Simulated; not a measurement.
# AuPbPr, PBE: a self-consistent calculation at fixed positions

Program: an electronic-structure code (development build), plane waves with its own PAW datasets. The cell is a known structure type with other elements put in, then strained and with its atoms displaced. It was generated, and needn't be a real material.

## Input

Lengths are in Å, energies in eV and positions fractional. Keys for the starting density, mixing and convergence are left out.

```yaml
crystal:
  lattice:
    - [0.045649, 3.530659, 3.463812]
    - [3.473188, 0.04459, 3.46487]
    - [3.516863, 3.575392, 0.000916]
  atoms:
    - { symbol: Au, position: [0.297739, 0.2398, 0.225134] }
    - { symbol: Pb, position: [0.967659, 0.012633, 0.999252] }
    - { symbol: Pr, position: [0.513197, 0.554353, 0.467106] }
kpoints:
  mp_grid: { grid: [5, 5, 5], shift: [0.0, 0.5, 0.0] }
magnetization:
  spin_polarized: false
scf:
  occupations: { method: fermi_dirac, width: 0.0107 }
  lower_state_search: "off"
hamiltonian:
  pseudopotentials: { kind: paw }
  xc: pbe
basis:
  ecutwfc: 420
```

## Result

- Free energy: -31990.8660 eV per cell, -10663.6220 eV per atom (its zero depends on the PAW datasets)
- Energy extrapolated to zero smearing: -31990.8629 eV per cell
- Valence electrons: 46
- k-points at the start of the run: 63
- Spin: not polarised

Electrons near each atom are the smooth valence density's integral over a sphere (radii in Å: Au 1.40, Pb 1.40, Pr 1.40). The spheres may overlap, only waves up to 11 Å⁻¹ are summed, and the values aren't ionic charges.

| Atom | Electrons |
|---|---|
| Au 1 | 17.98 |
| Pb 2 | 12.14 |
| Pr 3 | 10.44 |

Long-wave Fourier components of the smooth valence density, as its integral over the cell times exp(-iG·r), in electrons:

| h k l | d, Å | Re | Im |
|---|---|---|---|
| 1 1 1 | 4.063 | 3.08 | 17.4 |
| 0 0 1 | 4.061 | 4.25 | -15.9 |
| 0 1 0 | 3.995 | 3.23 | -12.5 |
| 1 0 0 | 3.993 | -2.54 | -11.1 |
| 1 0 1 | 3.530 | 2.18 | 4.54 |
| 0 1 1 | 3.471 | 2.41 | -4.41 |
| 1 1 0 | 3.464 | 1.82 | 1.33 |
| 1 1 2 | 2.507 | 19.8 | 1.49 |
| 0 1 -1 | 2.472 | 18.8 | -3.47 |
| 2 1 1 | 2.472 | 18.3 | -2.85 |
| 1 2 1 | 2.453 | 18.6 | -1.97 |
| 1 0 -1 | 2.451 | 18.0 | -4.17 |
| 1 -1 0 | 2.444 | 18.2 | -0.75 |
| 2 1 2 | 2.137 | -0.24 | -5.66 |

This state isn't known to be the ground state.
